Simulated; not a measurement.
# Al2F6SrBeH3, r2SCAN: a self-consistent calculation at fixed positions

Program: an electronic-structure code (development build), plane waves with its own PAW datasets. The cell is a stack of two films. It was generated, and needn't be a real material.

## Input

Lengths are in Å, energies in eV and positions fractional. Keys for the starting density, mixing and convergence are left out.

```yaml
crystal:
  lattice:
    - [5.034315, -0.086904, -0.026767]
    - [-2.440832, -4.395116, -0.082982]
    - [-0.036594, 0.150004, 6.825572]
  atoms:
    - { symbol: Al, position: [0.171299, 0.178788, 0.524495] }
    - { symbol: F, position: [0.150241, 0.664669, 0.133961] }
    - { symbol: F, position: [0.687285, 0.730821, 0.065562] }
    - { symbol: F, position: [0.45483, 0.531738, 0.382468] }
    - { symbol: F, position: [0.934001, 0.060711, 0.345249] }
    - { symbol: F, position: [0.433927, 0.020144, 0.472352] }
    - { symbol: F, position: [0.617747, 0.235481, 0.092486] }
    - { symbol: Al, position: [0.523582, 0.872947, 0.223785] }
    - { symbol: Sr, position: [0.689756, 0.496163, 0.839699] }
    - { symbol: Be, position: [0.367306, 0.829568, 0.743842] }
    - { symbol: H, position: [0.185148, 0.481365, 0.864394] }
    - { symbol: H, position: [0.663173, 0.9496, 0.837866] }
    - { symbol: H, position: [0.157895, 0.993853, 0.865373] }
kpoints:
  mp_grid: { grid: [4, 4, 3], shift: [0.5, 0.5, 0.5] }
magnetization:
  spin_polarized: false
scf:
  occupations: { method: fermi_dirac }
  lower_state_search: "off"
hamiltonian:
  pseudopotentials: { kind: paw }
  xc: r2scan
basis:
  ecutwfc: 500
```

## Result

- Free energy: -9642.6546 eV per cell, -741.7427 eV per atom (its zero depends on the PAW datasets)
- Energy extrapolated to zero smearing: -9642.6230 eV per cell
- Valence electrons: 63
- k-points at the start of the run: 24
- Spin: not polarised

Electrons near each atom are the smooth valence density's integral over a sphere (radii in Å: Al 1.40, F 0.96, Sr 1.40, Be 1.31, H 0.66). The spheres may overlap, only waves up to 11 Å⁻¹ are summed, and the values aren't ionic charges.

| Atom | Electrons |
|---|---|
| Al 1 | 3.57 |
| F 2 | 6.78 |
| F 3 | 6.94 |
| F 4 | 6.77 |
| F 5 | 6.87 |
| F 6 | 6.79 |
| F 7 | 6.80 |
| Al 8 | 3.98 |
| Sr 9 | 8.52 |
| Be 10 | 1.84 |
| H 11 | 0.59 |
| H 12 | 0.70 |
| H 13 | 0.58 |

Long-wave Fourier components of the smooth valence density, as its integral over the cell times exp(-iG·r), in electrons:

| h k l | d, Å | Re | Im |
|---|---|---|---|
| 0 0 1 | 6.821 | 5.62 | -13.6 |
| 1 0 0 | 4.442 | -12.8 | 6.91 |
| 0 1 0 | 4.433 | -1.62 | 4.23 |
| 1 -1 0 | 4.314 | 1.50 | -2.87 |
| 0 1 -1 | 3.793 | -11.6 | 9.63 |
| 1 0 -1 | 3.775 | 3.64 | 11.0 |
| 1 0 1 | 3.672 | -0.34 | 10.1 |
| 1 -1 1 | 3.667 | 3.41 | -6.14 |
| 0 1 1 | 3.646 | -7.91 | 2.41 |
| 1 -1 -1 | 3.625 | -10.4 | -6.02 |
| 0 0 2 | 3.410 | 5.57 | 4.30 |
| 0 1 -2 | 2.762 | -0.30 | -0.15 |
| 1 0 -2 | 2.745 | -8.50 | 1.95 |
| 1 -1 2 | 2.692 | -7.13 | 9.64 |

This state isn't known to be the ground state.
